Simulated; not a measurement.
# Ir4Cl2, a composed functional: a self-consistent calculation at fixed positions

Program: an electronic-structure code (development build), plane waves with its own PAW datasets. The cell is a known structure type with other elements put in, then strained and with its atoms displaced. It was generated, and needn't be a real material.

## Input

Lengths are in Å, energies in eV and positions fractional. Keys for the starting density, mixing and convergence are left out.

```yaml
crystal:
  lattice:
    - [-0.156403, 3.573357, 3.509639]
    - [3.81652, -0.317732, 3.670968]
    - [3.618648, 3.536814, -0.119859]
  atoms:
    - { symbol: Ir, position: [0.591429, 0.644533, 0.606084] }
    - { symbol: Ir, position: [0.046287, 0.699221, 0.599605] }
    - { symbol: Ir, position: [0.57392, 0.644606, 0.131686] }
    - { symbol: Ir, position: [0.637089, 0.077597, 0.680824] }
    - { symbol: Cl, position: [0.009096, 0.015159, 0.998162] }
    - { symbol: Cl, position: [0.290018, 0.235007, 0.245243] }
kpoints:
  mp_grid: { grid: [4, 4, 4], shift: [0.5, 0.0, 0.0] }
magnetization:
  spin_polarized: false
scf:
  occupations: { method: cold, width: 0.072 }
  lower_state_search: "off"
hamiltonian:
  pseudopotentials: { kind: paw }
  xc:
    exchange: { pbe: { weight: 1.0, kappa: 1.126, mu: 0.2197 } }
    correlation: pbesol
basis:
  ecutwfc: 420
```

## Result

- Free energy: -49994.6906 eV per cell, -8332.4484 eV per atom (its zero depends on the PAW datasets)
- Energy extrapolated to zero smearing: -49994.6908 eV per cell
- Valence electrons: 82
- k-points at the start of the run: 32
- Spin: not polarised

Electrons near each atom are the smooth valence density's integral over a sphere (radii in Å: Ir 1.40, Cl 1.28). The spheres may overlap, only waves up to 11 Å⁻¹ are summed, and the values aren't ionic charges.

| Atom | Electrons |
|---|---|
| Ir 1 | 16.18 |
| Ir 2 | 16.34 |
| Ir 3 | 16.13 |
| Ir 4 | 16.22 |
| Cl 5 | 6.16 |
| Cl 6 | 6.13 |

Long-wave Fourier components of the smooth valence density, as its integral over the cell times exp(-iG·r), in electrons:

| h k l | d, Å | Re | Im |
|---|---|---|---|
| 0 1 0 | 4.551 | -3.12 | 21.7 |
| 1 0 0 | 4.291 | -14.5 | 13.8 |
| 0 0 1 | 4.249 | -12.0 | 12.7 |
| 1 1 1 | 4.063 | -12.0 | -13.4 |
| 0 1 1 | 3.783 | -1.11 | -0.56 |
| 1 0 1 | 3.694 | -11.4 | -0.46 |
| 1 1 0 | 3.642 | 0.34 | -0.08 |
| 1 -1 0 | 2.776 | 9.04 | 1.89 |
| 0 1 -1 | 2.697 | 5.78 | -12.1 |
| 1 2 1 | 2.631 | 5.44 | -5.23 |
| 1 0 -1 | 2.616 | 6.18 | -3.80 |
| 1 1 2 | 2.527 | 4.18 | -5.15 |
| 2 1 1 | 2.501 | 6.40 | -7.84 |
| 0 2 1 | 2.351 | 12.1 | 9.34 |

This state isn't known to be the ground state.
